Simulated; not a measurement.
# Ir4Zr2, PBE: a self-consistent calculation at fixed positions

Program: an electronic-structure code (development build), plane waves with its own PAW datasets. The cell is disordered. It was generated, and needn't be a real material.

## Input

Lengths are in Å, energies in eV and positions fractional. Keys for the starting density, mixing and convergence are left out.

```yaml
crystal:
  lattice:
    - [3.948189, 0.07649, -0.191004]
    - [1.067526, 5.243905, 0.201352]
    - [0.63138, -0.383495, 4.54898]
  atoms:
    - { symbol: Ir, position: [0.156865, 0.766488, 0.632015] }
    - { symbol: Ir, position: [0.668346, 0.80138, 0.346161] }
    - { symbol: Ir, position: [0.732021, 0.544771, 0.813139] }
    - { symbol: Ir, position: [0.198539, 0.576623, 0.100989] }
    - { symbol: Zr, position: [0.421098, 0.273897, 0.505167] }
    - { symbol: Zr, position: [0.966581, 0.113042, 0.047752] }
kpoints:
  mp_grid: { grid: [5, 4, 4], shift: [0.0, 0.0, 0.0] }
magnetization:
  spin_polarized: false
scf:
  occupations: { method: fermi_dirac }
  lower_state_search: "off"
hamiltonian:
  pseudopotentials: { kind: paw }
  xc: pbe
basis:
  ecutwfc: 420
```

## Result

- Free energy: -56106.0463 eV per cell, -9351.0077 eV per atom (its zero depends on the PAW datasets)
- Energy extrapolated to zero smearing: -56105.9734 eV per cell
- Valence electrons: 92
- k-points at the start of the run: 42
- Spin: not polarised

Electrons near each atom are the smooth valence density's integral over a sphere (radii in Å: Ir 1.40, Zr 1.40). The spheres may overlap, only waves up to 11 Å⁻¹ are summed, and the values aren't ionic charges.

| Atom | Electrons |
|---|---|
| Ir 1 | 16.97 |
| Ir 2 | 16.79 |
| Ir 3 | 16.87 |
| Ir 4 | 16.93 |
| Zr 5 | 10.48 |
| Zr 6 | 10.40 |

Long-wave Fourier components of the smooth valence density, as its integral over the cell times exp(-iG·r), in electrons:

| h k l | d, Å | Re | Im |
|---|---|---|---|
| 0 1 0 | 5.225 | -14.4 | 22.6 |
| 0 0 1 | 4.588 | -1.06 | 1.00 |
| 1 0 0 | 3.843 | 3.96 | -0.99 |
| 0 1 -1 | 3.513 | -8.73 | 2.10 |
| 1 1 0 | 3.480 | 2.54 | 6.38 |
| 0 1 1 | 3.386 | -9.23 | -13.2 |
| 1 0 1 | 3.092 | 11.4 | 4.36 |
| 1 1 1 | 2.856 | 15.4 | 4.20 |
| 1 0 -1 | 2.819 | 12.1 | -2.34 |
| 1 -1 0 | 2.816 | 2.52 | -1.15 |
| 1 1 -1 | 2.696 | -1.78 | -15.0 |
| 0 2 0 | 2.612 | -6.87 | -7.79 |
| 1 -1 1 | 2.501 | 17.7 | 5.39 |
| 1 2 0 | 2.421 | 0.69 | -2.96 |

This state isn't known to be the ground state.
